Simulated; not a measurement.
# Rb4Br4F16, LDA: a self-consistent calculation at fixed positions

Program: an electronic-structure code (development build), plane waves with its own PAW datasets. The cell is a crystal's, with a point defect. It was generated, and needn't be a real material.

## Input

Lengths are in Å, energies in eV and positions fractional. Keys for the starting density, mixing and convergence are left out.

```yaml
crystal:
  lattice:
    - [0.033496, 6.854852, 0.046213]
    - [8.273626, -3.344947, 6.156926]
    - [2.794017, 3.399295, -6.175542]
  atoms:
    - { symbol: Rb, position: [0.19328, 0.102838, 0.692358] }
    - { symbol: Rb, position: [0.240195, 0.602857, 0.156846] }
    - { symbol: Rb, position: [0.771082, 0.394412, 0.848175] }
    - { symbol: Rb, position: [0.778067, 0.907906, 0.335658] }
    - { symbol: Br, position: [0.454743, 0.008121, 0.038288] }
    - { symbol: Br, position: [0.518877, 0.485827, 0.480825] }
    - { symbol: F, position: [0.966454, 0.240622, 0.280773] }
    - { symbol: Br, position: [0.002608, 0.755584, 0.744021] }
    - { symbol: F, position: [0.388453, 0.441933, 0.709745] }
    - { symbol: F, position: [0.368707, 0.915403, 0.235617] }
    - { symbol: Br, position: [0.648558, 0.061193, 0.730172] }
    - { symbol: F, position: [0.632597, 0.576531, 0.27414] }
    - { symbol: F, position: [0.30362, 0.305288, 0.081942] }
    - { symbol: F, position: [0.309504, 0.811409, 0.611135] }
    - { symbol: F, position: [0.937449, 0.304221, 0.107633] }
    - { symbol: F, position: [0.917377, 0.814556, 0.602841] }
    - { symbol: F, position: [0.68753, 0.186831, 0.385534] }
    - { symbol: F, position: [0.725324, 0.722142, 0.911367] }
    - { symbol: F, position: [0.088418, 0.201121, 0.440949] }
    - { symbol: F, position: [0.09386, 0.677762, 0.944694] }
    - { symbol: F, position: [0.773264, 0.982153, 0.978898] }
    - { symbol: F, position: [0.794994, 0.524199, 0.488909] }
    - { symbol: F, position: [0.218278, 0.97205, 0.948858] }
    - { symbol: F, position: [0.234989, 0.514754, 0.507533] }
kpoints:
  mp_grid: { grid: [3, 2, 3], shift: [0.5, 0.0, 0.5] }
magnetization:
  spin_polarized: false
scf:
  occupations: { method: fermi_dirac }
  lower_state_search: "off"
hamiltonian:
  pseudopotentials: { kind: paw }
  xc: lda
basis:
  ecutwfc: 420
```

## Result

- Free energy: -36141.1207 eV per cell, -1505.8800 eV per atom (its zero depends on the PAW datasets)
- Energy extrapolated to zero smearing: -36140.9090 eV per cell
- Valence electrons: 176
- k-points at the start of the run: 10
- Spin: not polarised

Electrons near each atom are the smooth valence density's integral over a sphere (radii in Å: Rb 1.40, Br 1.40, F 0.96). The spheres may overlap, only waves up to 11 Å⁻¹ are summed, and the values aren't ionic charges.

| Atom | Electrons |
|---|---|
| Rb 1 | 7.43 |
| Rb 2 | 7.43 |
| Rb 3 | 7.42 |
| Rb 4 | 7.46 |
| Br 5 | 6.44 |
| Br 6 | 7.16 |
| F 7 | 6.33 |
| Br 8 | 7.01 |
| F 9 | 6.74 |
| F 10 | 6.66 |
| Br 11 | 6.17 |
| F 12 | 6.66 |
| F 13 | 6.49 |
| F 14 | 6.66 |
| F 15 | 6.47 |
| F 16 | 6.69 |
| F 17 | 6.49 |
| F 18 | 6.71 |
| F 19 | 6.49 |
| F 20 | 6.58 |
| F 21 | 6.58 |
| F 22 | 6.65 |
| F 23 | 6.62 |
| F 24 | 6.60 |

Long-wave Fourier components of the smooth valence density, as its integral over the cell times exp(-iG·r), in electrons:

| h k l | d, Å | Re | Im |
|---|---|---|---|
| 0 1 0 | 10.092 | 1.58 | 3.21 |
| 0 0 1 | 6.630 | -1.28 | -0.95 |
| 0 1 -1 | 6.194 | 25.4 | -0.38 |
| 1 0 0 | 6.032 | 8.79 | -0.61 |
| 1 -1 1 | 5.963 | 12.5 | 3.14 |
| 1 0 1 | 5.684 | 5.39 | -0.33 |
| 1 -1 0 | 5.665 | 1.67 | 2.80 |
| 0 1 1 | 5.059 | -2.31 | 6.57 |
| 0 2 0 | 5.046 | 7.18 | 2.94 |
| 1 1 0 | 4.797 | 3.28 | -1.72 |
| 1 -2 1 | 4.718 | 5.94 | 4.41 |
| 0 2 -1 | 4.516 | 1.45 | 1.84 |
| 1 1 1 | 4.326 | -28.2 | 2.66 |
| 1 -2 0 | 4.285 | -30.0 | 2.12 |

This state isn't known to be the ground state.
